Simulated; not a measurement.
# ScRh3Si, PBE: a self-consistent calculation at fixed positions

Program: an electronic-structure code (development build), plane waves with its own PAW datasets. The cell is a known structure type with other elements put in, at an estimated volume. It was generated, and needn't be a real material.

## Input

Lengths are in Å, energies in eV and positions fractional. Keys for the starting density, mixing and convergence are left out.

```yaml
crystal:
  lattice:
    - [4.324413, 0.0, 0.0]
    - [0.0, 4.324413, 0.0]
    - [0.0, 0.0, 4.324413]
  atoms:
    - { symbol: Sc, position: [0.0, 0.0, 0.0] }
    - { symbol: Rh, position: [0.0, 0.5, 0.5] }
    - { symbol: Rh, position: [0.5, 0.0, 0.5] }
    - { symbol: Rh, position: [0.5, 0.5, 0.0] }
    - { symbol: Si, position: [0.5, 0.5, 0.5] }
kpoints:
  mp_grid: { grid: [4, 4, 4], shift: [0.0, 0.0, 0.0] }
magnetization:
  spin_polarized: false
scf:
  occupations: { method: cold, width: 0.2118 }
  lower_state_search: "off"
hamiltonian:
  pseudopotentials: { kind: paw }
  xc: pbe
basis:
  ecutwfc: 420
```

## Result

- Free energy: -21982.5353 eV per cell, -4396.5071 eV per atom (its zero depends on the PAW datasets)
- Energy extrapolated to zero smearing: -21982.5446 eV per cell
- Valence electrons: 66
- k-points at the start of the run: 10
- Spin: not polarised

Electrons near each atom are the smooth valence density's integral over a sphere (radii in Å: Sc 1.40, Rh 1.40, Si 1.40). The spheres may overlap, only waves up to 11 Å⁻¹ are summed, and the values aren't ionic charges.

| Atom | Electrons |
|---|---|
| Sc 1 | 9.31 |
| Rh 2 | 16.53 |
| Rh 3 | 16.53 |
| Rh 4 | 16.53 |
| Si 5 | 5.54 |

Long-wave Fourier components of the smooth valence density, as its integral over the cell times exp(-iG·r), in electrons:

| h k l | d, Å | Re | Im |
|---|---|---|---|
| 0 0 1 | 4.324 | -7.63 | 0.00 |
| 0 1 0 | 4.324 | -7.63 | 0.00 |
| 1 0 0 | 4.324 | -7.63 | 0.00 |
| 0 1 1 | 3.058 | -3.44 | 0.00 |
| 0 1 -1 | 3.058 | -3.44 | 0.00 |
| 1 0 1 | 3.058 | -3.44 | 0.00 |
| 1 0 -1 | 3.058 | -3.44 | 0.00 |
| 1 1 0 | 3.058 | -3.44 | 0.00 |
| 1 -1 0 | 3.058 | -3.44 | 0.00 |
| 1 1 1 | 2.497 | 31.5 | 0.00 |
| 1 1 -1 | 2.497 | 31.5 | 0.00 |
| 1 -1 1 | 2.497 | 31.5 | 0.00 |
| 1 -1 -1 | 2.497 | 31.5 | 0.00 |
| 0 0 2 | 2.162 | 27.1 | 0.00 |

This state isn't known to be the ground state.
